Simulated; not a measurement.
# Zr4C2S2P, r2SCAN: a self-consistent calculation at fixed positions

Program: an electronic-structure code (development build), plane waves with its own PAW datasets. The cell is a crystal's, with a point defect. It was generated, and needn't be a real material.

## Input

Lengths are in Å, energies in eV and positions fractional. Keys for the starting density, mixing and convergence are left out.

```yaml
crystal:
  lattice:
    - [1.85379, 3.038117, -0.035399]
    - [-1.75018, 2.978298, 0.03298]
    - [-0.243837, -0.004981, 12.531915]
  atoms:
    - { symbol: Zr, position: [0.262419, 0.384442, 0.092412] }
    - { symbol: Zr, position: [0.625986, 0.656748, 0.619384] }
    - { symbol: Zr, position: [0.327258, 0.346164, 0.419658] }
    - { symbol: Zr, position: [0.651418, 0.696308, 0.903293] }
    - { symbol: C, position: [0.970909, 0.016933, 0.993256] }
    - { symbol: C, position: [0.001715, 0.026897, 0.500351] }
    - { symbol: S, position: [0.643297, 0.693136, 0.260173] }
    - { symbol: S, position: [0.327244, 0.327611, 0.756422] }
    - { symbol: P, position: [0.111879, 0.945464, 0.735831] }
kpoints:
  mp_grid: { grid: [6, 6, 2], shift: [0.0, 0.0, 0.5] }
magnetization:
  spin_polarized: false
scf:
  occupations: { method: cold, width: 0.0923 }
  lower_state_search: "off"
hamiltonian:
  pseudopotentials: { kind: paw }
  xc: r2scan
basis:
  ecutwfc: 500
```

## Result

- Free energy: -19857.0783 eV per cell, -2206.3420 eV per atom (its zero depends on the PAW datasets)
- Energy extrapolated to zero smearing: -19857.0779 eV per cell
- Valence electrons: 73
- k-points at the start of the run: 36
- Spin: not polarised

Electrons near each atom are the smooth valence density's integral over a sphere (radii in Å: Zr 1.40, C 1.06, S 1.32, P 1.39). The spheres may overlap, only waves up to 11 Å⁻¹ are summed, and the values aren't ionic charges.

| Atom | Electrons |
|---|---|
| Zr 1 | 10.00 |
| Zr 2 | 10.53 |
| Zr 3 | 10.08 |
| Zr 4 | 10.29 |
| C 5 | 3.86 |
| C 6 | 3.81 |
| S 7 | 5.38 |
| S 8 | 6.65 |
| P 9 | 6.57 |

Long-wave Fourier components of the smooth valence density, as its integral over the cell times exp(-iG·r), in electrons:

| h k l | d, Å | Re | Im |
|---|---|---|---|
| 0 0 1 | 12.525 | 0.01 | 7.38 |
| 0 0 2 | 6.263 | 6.89 | -0.72 |
| 0 0 3 | 4.175 | 2.41 | -4.16 |
| 1 0 0 | 3.136 | -7.85 | -3.25 |
| 0 0 4 | 3.131 | -5.04 | 4.19 |
| 1 0 -1 | 3.067 | 8.00 | 2.33 |
| 0 1 0 | 3.044 | -8.60 | 2.06 |
| 1 0 1 | 3.019 | -3.56 | -0.51 |
| 1 1 0 | 3.007 | -7.09 | -1.89 |
| 0 1 1 | 2.980 | -6.95 | 3.97 |
| 0 1 -1 | 2.936 | 6.73 | -0.34 |
| 1 1 1 | 2.924 | 5.35 | 2.66 |
| 1 1 -1 | 2.924 | -10.4 | -1.51 |
| 1 0 -2 | 2.842 | 4.58 | -0.08 |

This state isn't known to be the ground state.
